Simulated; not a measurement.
# PdCoO2, PBE +U: a self-consistent calculation at fixed positions

Program: an electronic-structure code (development build), plane waves with its own PAW datasets. The cell is strained, with displaced atoms. It was generated, and needn't be a real material.

## Input

Lengths are in Å, energies in eV and positions fractional. Keys for the starting density, mixing and convergence are left out.

```yaml
crystal:
  lattice:
    - [1.399235, 2.439391, 0.007659]
    - [-1.41265, 2.447136, 0.010461]
    - [-0.001398, -1.606926, 5.903994]
  atoms:
    - { symbol: Pd, position: [0.014, 0.942573, 0.024337] }
    - { symbol: Co, position: [0.517687, 0.501913, 0.511235] }
    - { symbol: O, position: [0.142244, 0.05455, 0.348813] }
    - { symbol: O, position: [0.884317, 0.920266, 0.673327] }
kpoints:
  mp_grid: { grid: [7, 7, 3], shift: [0.5, 0.0, 0.5] }
magnetization:
  spin_polarized: true
scf:
  occupations: { method: fermi_dirac }
hamiltonian:
  pseudopotentials: { kind: paw }
  xc: pbe
  hubbard:
    projectors: all-electron-ortho-atomic
    sites:
      - { species: Co, l: d, u_eff: 1.1 }
      - { species: Pd, l: d, u_eff: 1.0 }
    double_counting: amf
basis:
  ecutwfc: 420
```

## Result

- Free energy: -13232.4183 eV per cell, -3308.1046 eV per atom (its zero depends on the PAW datasets)
- Energy extrapolated to zero smearing: -13232.4103 eV per cell
- Valence electrons: 47
- k-points at the start of the run: 74
- Spin: collinear, with every site's spin moment under 0.01 μB

Electrons near each atom are the smooth valence density's integral over a sphere (radii in Å: Pd 1.40, Co 1.39, O 0.95). The spheres may overlap, only waves up to 11 Å⁻¹ are summed, and the values aren't ionic charges.

| Atom | Electrons |
|---|---|
| Pd 1 | 17.47 |
| Co 2 | 18.27 |
| O 3 | 5.82 |
| O 4 | 5.74 |

Long-wave Fourier components of the smooth valence density, as its integral over the cell times exp(-iG·r), in electrons:

| h k l | d, Å | Re | Im |
|---|---|---|---|
| 0 0 1 | 5.910 | -5.50 | -0.92 |
| 0 0 2 | 2.955 | 19.4 | -4.68 |
| 0 1 0 | 2.422 | 4.54 | 3.99 |
| 1 1 -1 | 2.418 | 2.21 | 4.77 |
| 1 0 0 | 2.409 | 3.45 | -0.03 |
| 1 1 0 | 2.360 | 22.0 | 1.11 |
| 0 1 -1 | 2.352 | 17.8 | 4.98 |
| 1 0 -1 | 2.344 | 21.7 | 0.13 |
| 0 1 1 | 2.144 | 12.7 | 0.77 |
| 1 0 1 | 2.134 | 11.5 | -2.79 |
| 1 1 -2 | 2.133 | 10.5 | 3.74 |
| 1 1 1 | 2.019 | -7.90 | 3.19 |
| 0 1 -2 | 2.007 | -8.20 | 2.38 |
| 1 0 -2 | 2.003 | -8.07 | 1.00 |

This state isn't known to be the ground state.
